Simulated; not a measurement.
# P2V6As2, r2SCAN: a self-consistent calculation at fixed positions

Program: an electronic-structure code (development build), plane waves with its own PAW datasets. The cell is a slab in vacuum. It was generated, and needn't be a real material.

## Input

Lengths are in Å, energies in eV and positions fractional. Keys for the starting density, mixing and convergence are left out.

```yaml
crystal:
  lattice:
    - [9.529892, 0.0, 0.0]
    - [-0.527555, -3.172032, 0.0]
    - [0.0, 0.0, 20.55416073]
  atoms:
    - { symbol: P, position: [0.119991, 0.353611, 0.48130101] }
    - { symbol: P, position: [0.770611, 0.179738, 0.58645843] }
    - { symbol: V, position: [0.076879, 0.845252, 0.41886546] }
    - { symbol: V, position: [0.584295, 0.052912, 0.41354158] }
    - { symbol: V, position: [0.157641, 0.823529, 0.54918597] }
    - { symbol: V, position: [0.665603, 0.655286, 0.54726087] }
    - { symbol: As, position: [0.440981, 0.010283, 0.52722582] }
    - { symbol: As, position: [0.798327, 0.70605, 0.42829964] }
    - { symbol: V, position: [0.338072, 0.467884, 0.44956718] }
    - { symbol: V, position: [0.92976, 0.265269, 0.52019763] }
kpoints:
  mp_grid: { grid: [2, 6, 1], shift: [0.0, 0.0, 0.0] }
magnetization:
  spin_polarized: false
scf:
  occupations: { method: fermi_dirac, width: 0.0231 }
  lower_state_search: "off"
hamiltonian:
  pseudopotentials: { kind: paw }
  xc: r2scan
efield:
  axis: 3
  dipole_correction: true
  amplitude: 0.288
basis:
  ecutwfc: 500
```

## Result

- Free energy: -28742.6280 eV per cell, -2874.2628 eV per atom (its zero depends on the PAW datasets)
- Energy extrapolated to zero smearing: -28742.6180 eV per cell
- Valence electrons: 118
- k-points at the start of the run: 8
- Spin: not polarised

Electrons near each atom are the smooth valence density's integral over a sphere (radii in Å: P 1.39, V 1.40, As 1.40). The spheres may overlap, only waves up to 11 Å⁻¹ are summed, and the values aren't ionic charges.

| Atom | Electrons |
|---|---|
| P 1 | 6.75 |
| P 2 | 5.59 |
| V 3 | 12.59 |
| V 4 | 11.83 |
| V 5 | 12.49 |
| V 6 | 12.72 |
| As 7 | 14.30 |
| As 8 | 14.18 |
| V 9 | 12.31 |
| V 10 | 12.96 |

Long-wave Fourier components of the smooth valence density, as its integral over the cell times exp(-iG·r), in electrons:

| h k l | d, Å | Re | Im |
|---|---|---|---|
| 0 0 1 | 20.554 | -109 | -9.67 |
| 0 0 2 | 10.277 | 83.9 | 15.2 |
| 1 0 0 | 9.401 | 0.31 | 5.47 |
| 1 0 1 | 8.549 | 0.30 | -4.17 |
| 1 0 -1 | 8.549 | -0.87 | -3.52 |
| 1 0 2 | 6.936 | -0.76 | 0.49 |
| 1 0 -2 | 6.936 | 1.11 | -1.16 |
| 0 0 3 | 6.851 | -50.8 | -14.1 |
| 1 0 3 | 5.537 | 0.81 | 3.83 |
| 1 0 -3 | 5.537 | -0.71 | 6.81 |
| 0 0 4 | 5.138 | 17.9 | 6.58 |
| 2 0 0 | 4.700 | -0.22 | -5.88 |
| 2 0 1 | 4.582 | -0.79 | 2.57 |
| 2 0 -1 | 4.582 | 0.26 | 5.63 |

This state isn't known to be the ground state.
